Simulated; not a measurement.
# Gd4S8, PBE +U: a self-consistent calculation at fixed positions

Program: an electronic-structure code (development build), plane waves with its own PAW datasets. The cell is strained, with displaced atoms. It was generated, and needn't be a real material.

## Input

Lengths are in Å, energies in eV and positions fractional. Keys for the starting density, mixing and convergence are left out.

```yaml
crystal:
  lattice:
    - [-3.854635, 7.630548, 3.78967]
    - [3.850356, -0.029756, 3.844902]
    - [3.833438, 3.811095, -0.012838]
  atoms:
    - { symbol: Gd, position: [0.010143, 0.999989, 0.974652] }
    - { symbol: Gd, position: [0.538307, 0.529493, 0.9622] }
    - { symbol: Gd, position: [0.14658, 0.36119, 0.229266] }
    - { symbol: Gd, position: [0.605396, 0.905655, 0.269445] }
    - { symbol: S, position: [0.359181, 0.989505, 0.610173] }
    - { symbol: S, position: [0.839795, 0.376268, 0.663575] }
    - { symbol: S, position: [0.049105, 0.74046, 0.580781] }
    - { symbol: S, position: [0.577268, 0.20318, 0.575367] }
    - { symbol: S, position: [0.30042, 0.95767, 0.146299] }
    - { symbol: S, position: [0.795249, 0.361716, 0.200409] }
    - { symbol: S, position: [0.313129, 0.435705, 0.628261] }
    - { symbol: S, position: [0.796711, 0.898429, 0.662464] }
kpoints:
  mp_grid: { grid: [2, 4, 4], shift: [0.5, 0.5, 0.0] }
magnetization:
  spin_polarized: false
scf:
  occupations: { method: fermi_dirac, width: 0.1348 }
hamiltonian:
  pseudopotentials: { kind: paw }
  xc: pbe
  hubbard:
    projectors: all-electron-ortho-atomic
    sites: [{ species: Gd, l: f, u_eff: 3.69 }]
basis:
  ecutwfc: 420
```

## Result

- Free energy: -44518.0006 eV per cell, -3709.8334 eV per atom (its zero depends on the PAW datasets)
- Energy extrapolated to zero smearing: -44517.8075 eV per cell
- Valence electrons: 120
- k-points at the start of the run: 16
- Spin: not polarised

Electrons near each atom are the smooth valence density's integral over a sphere (radii in Å: Gd 1.40, S 1.32). The spheres may overlap, only waves up to 11 Å⁻¹ are summed, and the values aren't ionic charges.

| Atom | Electrons |
|---|---|
| Gd 1 | 15.95 |
| Gd 2 | 16.03 |
| Gd 3 | 15.95 |
| Gd 4 | 16.05 |
| S 5 | 5.43 |
| S 6 | 5.33 |
| S 7 | 5.29 |
| S 8 | 5.53 |
| S 9 | 5.31 |
| S 10 | 5.42 |
| S 11 | 5.27 |
| S 12 | 5.36 |

Eigenvalues of the Hubbard occupation matrices (for one spin):

- Gd 1 4f: 0.00 0.00 0.01 0.97 0.98 0.98 0.98
- Gd 2 4f: 0.01 0.01 0.01 0.96 0.98 0.98 0.98
- Gd 3 4f: 0.00 0.01 0.01 0.97 0.98 0.98 0.98
- Gd 4 4f: 0.00 0.01 0.01 0.96 0.97 0.98 0.98

Long-wave Fourier components of the smooth valence density, as its integral over the cell times exp(-iG·r), in electrons:

| h k l | d, Å | Re | Im |
|---|---|---|---|
| 1 0 0 | 8.825 | -3.47 | 1.38 |
| 0 1 0 | 4.647 | 5.96 | -4.12 |
| 0 1 1 | 4.626 | -6.62 | -2.87 |
| 1 0 1 | 4.617 | -0.65 | 1.29 |
| 1 -1 0 | 4.455 | 15.0 | 14.1 |
| 0 0 1 | 4.429 | 13.0 | -12.3 |
| 2 0 0 | 4.413 | 15.2 | -22.5 |
| 1 1 1 | 4.409 | 18.6 | 11.7 |
| 1 -1 -1 | 3.843 | 5.12 | -7.72 |
| 1 1 0 | 3.837 | -0.29 | -3.74 |
| 2 0 1 | 3.820 | -5.44 | -1.97 |
| 2 -1 0 | 3.533 | 5.29 | -6.49 |
| 1 0 -1 | 3.520 | 6.87 | -2.10 |
| 2 1 1 | 3.496 | 0.72 | 6.44 |

This state isn't known to be the ground state.
